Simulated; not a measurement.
# N6Ca6B2, r2SCAN: a self-consistent calculation at fixed positions

Program: an electronic-structure code (development build), plane waves with its own PAW datasets. The cell is a slab in vacuum. It was generated, and needn't be a real material.

## Input

Lengths are in Å, energies in eV and positions fractional. Keys for the starting density, mixing and convergence are left out.

```yaml
crystal:
  lattice:
    - [9.044401, 0.0, 0.0]
    - [1.144144, 5.024619, 0.0]
    - [0.0, 0.0, 16.716712]
  atoms:
    - { symbol: "N", position: [0.283017, 0.639087, 0.106867] }
    - { symbol: "N", position: [0.214356, 0.153272, 0.247401] }
    - { symbol: "N", position: [0.658451, 0.967497, 0.013222] }
    - { symbol: "N", position: [0.588081, 0.48287, 0.153429] }
    - { symbol: Ca, position: [0.234746, 0.157873, 0.097602] }
    - { symbol: Ca, position: [0.162034, 0.6907, 0.239259] }
    - { symbol: Ca, position: [0.713364, 0.434327, 0.019792] }
    - { symbol: Ca, position: [0.642922, 0.955362, 0.159693] }
    - { symbol: "N", position: [0.965948, 0.299823, 0.060029] }
    - { symbol: "N", position: [0.900697, 0.809056, 0.201883] }
    - { symbol: Ca, position: [0.972328, 0.795109, 0.05595] }
    - { symbol: Ca, position: [0.8983, 0.321593, 0.200715] }
    - { symbol: B, position: [0.430184, 0.554097, 0.132132] }
    - { symbol: B, position: [0.366724, 0.099546, 0.271703] }
kpoints:
  mp_grid: { grid: [2, 4, 1], shift: [0.5, 0.5, 0.0] }
magnetization:
  spin_polarized: false
scf:
  occupations: { method: fermi_dirac }
  lower_state_search: "off"
hamiltonian:
  pseudopotentials: { kind: paw }
  xc: r2scan
basis:
  ecutwfc: 500
```

## Result

- Free energy: -13558.6103 eV per cell, -968.4722 eV per atom (its zero depends on the PAW datasets)
- Energy extrapolated to zero smearing: -13558.4055 eV per cell
- Valence electrons: 96
- k-points at the start of the run: 4
- Spin: not polarised

Electrons near each atom are the smooth valence density's integral over a sphere (radii in Å: N 1.02, Ca 1.40, B 1.15). The spheres may overlap, only waves up to 11 Å⁻¹ are summed, and the values aren't ionic charges.

| Atom | Electrons |
|---|---|
| N 1 | 5.03 |
| N 2 | 4.96 |
| N 3 | 4.46 |
| N 4 | 4.93 |
| Ca 5 | 8.42 |
| Ca 6 | 8.46 |
| Ca 7 | 8.49 |
| Ca 8 | 8.48 |
| N 9 | 4.66 |
| N 10 | 4.65 |
| Ca 11 | 8.42 |
| Ca 12 | 8.44 |
| B 13 | 3.95 |
| B 14 | 3.05 |

Long-wave Fourier components of the smooth valence density, as its integral over the cell times exp(-iG·r), in electrons:

| h k l | d, Å | Re | Im |
|---|---|---|---|
| 0 0 1 | 16.717 | 55.0 | -61.6 |
| 1 0 0 | 8.819 | 11.7 | 4.22 |
| 0 0 2 | 8.358 | -5.39 | -49.6 |
| 1 0 1 | 7.800 | 0.10 | 1.98 |
| 1 0 -1 | 7.800 | 9.96 | 19.6 |
| 1 0 2 | 6.066 | -0.11 | 9.07 |
| 1 0 -2 | 6.066 | -6.32 | 17.5 |
| 0 0 3 | 5.572 | -11.6 | -8.64 |
| 0 1 0 | 5.025 | 0.45 | -0.27 |
| 1 1 0 | 4.854 | -0.78 | -0.49 |
| 0 1 1 | 4.812 | -0.88 | -2.05 |
| 0 1 -1 | 4.812 | -2.33 | 0.66 |
| 1 0 3 | 4.711 | 5.29 | 6.11 |
| 1 0 -3 | 4.711 | -0.89 | 0.42 |

This state isn't known to be the ground state.
